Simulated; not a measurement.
# Mn2S2, LDA: a self-consistent calculation at fixed positions

Program: an electronic-structure code (development build), plane waves with its own PAW datasets. The cell is a known structure type with other elements put in, at an estimated volume. It was generated, and needn't be a real material.

## Input

Lengths are in Å, energies in eV and positions fractional. Keys for the starting density, mixing and convergence are left out.

```yaml
crystal:
  lattice:
    - [0.0, 2.569045, 2.569045]
    - [5.13809, 0.0, 5.13809]
    - [2.569045, 2.569045, 0.0]
  atoms:
    - { symbol: Mn, position: [0.0, 0.0, 0.0], spin: 3.56, spin_axis: [-0.00372, -0.96279, 0.27024] }
    - { symbol: S, position: [0.25, 0.125, 0.25] }
    - { symbol: Mn, position: [0.0, 0.5, 0.0], spin: 3.56, spin_axis: [0.83213, -0.54146, 0.1199] }
    - { symbol: S, position: [0.25, 0.625, 0.25] }
kpoints:
  mp_grid: { grid: [6, 3, 6], shift: [0.0, 0.0, 0.0] }
magnetization:
  noncollinear: true
  spin_orbit: false
scf:
  occupations: { method: fermi_dirac, width: 0.1467 }
hamiltonian:
  pseudopotentials: { kind: paw }
  xc: lda
basis:
  ecutwfc: 420
```

## Result

The moments were held by a constraint that the input above leaves out: spin_locking {"lock_directions": true}.

- Free energy: -9422.7507 eV per cell, -2355.6877 eV per atom (its zero depends on the PAW datasets)
- Energy extrapolated to zero smearing: -9422.5443 eV per cell
- Valence electrons: 42
- k-points at the start of the run: 16
- Spin: spinor wavefunctions
- Total spin moment of the cell: about (1.9, -3.5, 0.9) μB

Electrons near each atom are the smooth valence density's integral over a sphere (radii in Å: Mn 1.40, S 1.32). The spheres may overlap, only waves up to 11 Å⁻¹ are summed, and the values aren't ionic charges. The spin moments are the program's own, under a smooth weight round each atom that overlaps its neighbours', so an atom can show some of a neighbour's spin and they needn't add up to the total.

| Atom | Electrons | Spin moment (x, y, z), μB |
|---|---|---|
| Mn 1 | 14.87 | 0.00, -2.03, 0.57 |
| S 2 | 5.68 | 0.02, -0.10, 0.03 |
| Mn 3 | 14.87 | 1.75, -1.15, 0.25 |
| S 4 | 5.68 | 0.08, -0.08, 0.02 |

Long-wave Fourier components of the smooth valence density, as its integral over the cell times exp(-iG·r), in electrons:

| h k l | d, Å | Re | Im |
|---|---|---|---|
| 0 0 1 | 2.966 | 20.6 | -5.10 |
| 0 2 0 | 2.966 | 20.6 | -5.09 |
| 1 0 0 | 2.966 | 20.6 | -5.10 |
| 1 2 1 | 2.966 | 20.6 | 5.10 |
| 0 2 1 | 2.569 | 14.9 | 0.00 |
| 1 0 1 | 2.569 | 14.9 | 0.00 |
| 1 2 0 | 2.569 | 14.9 | 0.00 |
| 0 2 -1 | 1.817 | 14.5 | 0.00 |
| 1 0 -1 | 1.817 | 14.5 | 0.00 |
| 1 2 2 | 1.817 | 14.5 | 0.00 |
| 1 -2 0 | 1.817 | 14.5 | 0.00 |
| 1 4 1 | 1.817 | 14.5 | 0.00 |
| 2 2 1 | 1.817 | 14.5 | 0.00 |
| 0 2 2 | 1.549 | 10.9 | 0.02 |
